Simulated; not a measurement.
# DyMn3, PBE: a self-consistent calculation at fixed positions

Program: an electronic-structure code (development build), plane waves with its own PAW datasets. The cell is a known structure type with other elements put in, then strained and with its atoms displaced. It was generated, and needn't be a real material.

## Input

Lengths are in Å, energies in eV and positions fractional. Keys for the starting density, mixing and convergence are left out.

```yaml
crystal:
  lattice:
    - [-0.032392, 3.504624, 3.523513]
    - [3.493665, -0.033008, 3.524129]
    - [3.51369, 3.525265, -0.053032]
  atoms:
    - { symbol: Dy, position: [0.997779, 0.982613, 0.998478], spin: 5, spin_axis: [0.7059, 0.70823, -0.01065] }
    - { symbol: Mn, position: [0.233625, 0.263307, 0.244297], spin: -4.5, spin_axis: [0.7059, 0.70823, -0.01065] }
    - { symbol: Mn, position: [0.75801, 0.752846, 0.757506], spin: 4.5, spin_axis: [0.7059, 0.70823, -0.01065] }
    - { symbol: Mn, position: [0.488869, 0.519344, 0.499744], spin: -4.5, spin_axis: [0.7059, 0.70823, -0.01065] }
kpoints:
  mp_grid: { grid: [5, 5, 5], shift: [0.0, 0.5, 0.0] }
magnetization:
  noncollinear: true
  spin_orbit: false
scf:
  occupations: { method: gaussian, width: 0.0824 }
hamiltonian:
  pseudopotentials: { kind: paw }
  xc: pbe
basis:
  ecutwfc: 420
```

## Result

- Free energy: -22299.3634 eV per cell, -5574.8408 eV per atom (its zero depends on the PAW datasets)
- Energy extrapolated to zero smearing: -22299.3401 eV per cell
- Valence electrons: 65
- k-points at the start of the run: 63
- Spin: spinor wavefunctions
- Total spin moment of the cell: about (0.3, 0.3, 0.0) μB

Electrons near each atom are the smooth valence density's integral over a sphere (radii in Å: Dy 1.40, Mn 1.40). The spheres may overlap, only waves up to 11 Å⁻¹ are summed, and the values aren't ionic charges. The spin moments are the program's own, under a smooth weight round each atom that overlaps its neighbours', so an atom can show some of a neighbour's spin and they needn't add up to the total.

| Atom | Electrons | Spin moment (x, y, z), μB |
|---|---|---|
| Dy 1 | 17.83 | 3.19, 3.21, -0.05 |
| Mn 2 | 13.95 | -2.57, -2.58, 0.04 |
| Mn 3 | 13.95 | 2.53, 2.54, -0.04 |
| Mn 4 | 13.86 | -2.63, -2.64, 0.04 |

Long-wave Fourier components of the smooth valence density, as its integral over the cell times exp(-iG·r), in electrons:

| h k l | d, Å | Re | Im |
|---|---|---|---|
| 0 0 1 | 4.116 | 4.06 | 0.13 |
| 0 1 0 | 4.085 | 2.24 | 3.18 |
| 1 0 0 | 4.085 | 4.92 | -0.58 |
| 1 1 1 | 4.035 | 0.83 | 2.67 |
| 1 1 0 | 3.550 | 2.57 | 1.71 |
| 1 0 1 | 3.531 | 2.78 | 0.68 |
| 0 1 1 | 3.520 | 2.50 | 1.59 |
| 0 1 -1 | 2.523 | 38.2 | -0.86 |
| 1 0 -1 | 2.518 | 38.3 | 1.26 |
| 1 -1 0 | 2.497 | 37.7 | 2.09 |
| 1 1 2 | 2.488 | 37.7 | 0.45 |
| 2 1 1 | 2.485 | 37.6 | 1.69 |
| 1 2 1 | 2.481 | 37.3 | -0.42 |
| 1 1 -1 | 2.155 | 1.40 | 1.48 |

This state isn't known to be the ground state. An open f shell has many self-consistent states, and a run often ends in a higher one.
